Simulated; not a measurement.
# Sn4Ho3Re4, r2SCAN: a self-consistent calculation at fixed positions

Program: an electronic-structure code (development build), plane waves with its own PAW datasets. The cell is a known structure type with other elements put in, at an estimated volume. It was generated, and needn't be a real material.

## Input

Lengths are in Å, energies in eV and positions fractional. Keys for the starting density, mixing and convergence are left out.

```yaml
crystal:
  lattice:
    - [0.0, 7.251092, 0.0]
    - [4.287575, 0.0, 0.0]
    - [2.143788, 3.625546, -7.173023]
  atoms:
    - { symbol: Sn, position: [0.213, 0.213, 0.574] }
    - { symbol: Sn, position: [0.787, 0.787, 0.426] }
    - { symbol: Ho, position: [0.374, 0.874, 0.252] }
    - { symbol: Ho, position: [0.626, 0.126, 0.748] }
    - { symbol: Sn, position: [0.687, 0.5, 0.0] }
    - { symbol: Sn, position: [0.313, 0.5, 0.0] }
    - { symbol: Re, position: [0.377, 0.672, 0.656] }
    - { symbol: Re, position: [0.967, 0.672, 0.656] }
    - { symbol: Re, position: [0.623, 0.328, 0.344] }
    - { symbol: Re, position: [0.033, 0.328, 0.344] }
    - { symbol: Ho, position: [0.0, 0.0, 0.0] }
kpoints:
  mp_grid: { grid: [3, 5, 3], shift: [0.0, 0.0, 0.5] }
magnetization:
  spin_polarized: false
scf:
  occupations: { method: fermi_dirac, width: 0.0631 }
hamiltonian:
  pseudopotentials: { kind: paw }
  xc: r2scan
basis:
  ecutwfc: 500
```

## Result

- Free energy: -101659.2832 eV per cell, -9241.7530 eV per atom (its zero depends on the PAW datasets)
- Energy extrapolated to zero smearing: -101658.9790 eV per cell
- Valence electrons: 179
- k-points at the start of the run: 23 (the crystal's symmetry wasn't imposed)
- Spin: not polarised

Electrons near each atom are the smooth valence density's integral over a sphere (radii in Å: Sn 1.40, Ho 1.40, Re 1.40). The spheres may overlap, only waves up to 11 Å⁻¹ are summed, and the values aren't ionic charges.

| Atom | Electrons |
|---|---|
| Sn 1 | 12.76 |
| Sn 2 | 12.76 |
| Ho 3 | 19.04 |
| Ho 4 | 19.04 |
| Sn 5 | 12.73 |
| Sn 6 | 12.73 |
| Re 7 | 13.67 |
| Re 8 | 13.67 |
| Re 9 | 13.67 |
| Re 10 | 13.67 |
| Ho 11 | 18.89 |

Long-wave Fourier components of the smooth valence density, as its integral over the cell times exp(-iG·r), in electrons:

| h k l | d, Å | Re | Im |
|---|---|---|---|
| 0 0 1 | 7.173 | -8.61 | 0.00 |
| 1 0 0 | 6.471 | -4.54 | 0.00 |
| 1 0 1 | 6.471 | -4.54 | 0.00 |
| 0 1 1 | 4.108 | 2.76 | -0.01 |
| 0 1 0 | 4.108 | 2.76 | -0.01 |
| 1 0 2 | 3.992 | 6.55 | 0.00 |
| 1 0 -1 | 3.992 | 6.55 | 0.00 |
| 1 1 1 | 3.691 | -0.02 | 0.01 |
| 1 -1 0 | 3.691 | -0.02 | -0.01 |
| 2 0 1 | 3.626 | 17.8 | 0.00 |
| 0 0 2 | 3.587 | -0.21 | 0.00 |
| 1 1 2 | 3.282 | 11.4 | 0.00 |
| 1 -1 -1 | 3.282 | 11.4 | 0.00 |
| 1 1 0 | 3.282 | 11.4 | 0.00 |

This state isn't known to be the ground state.
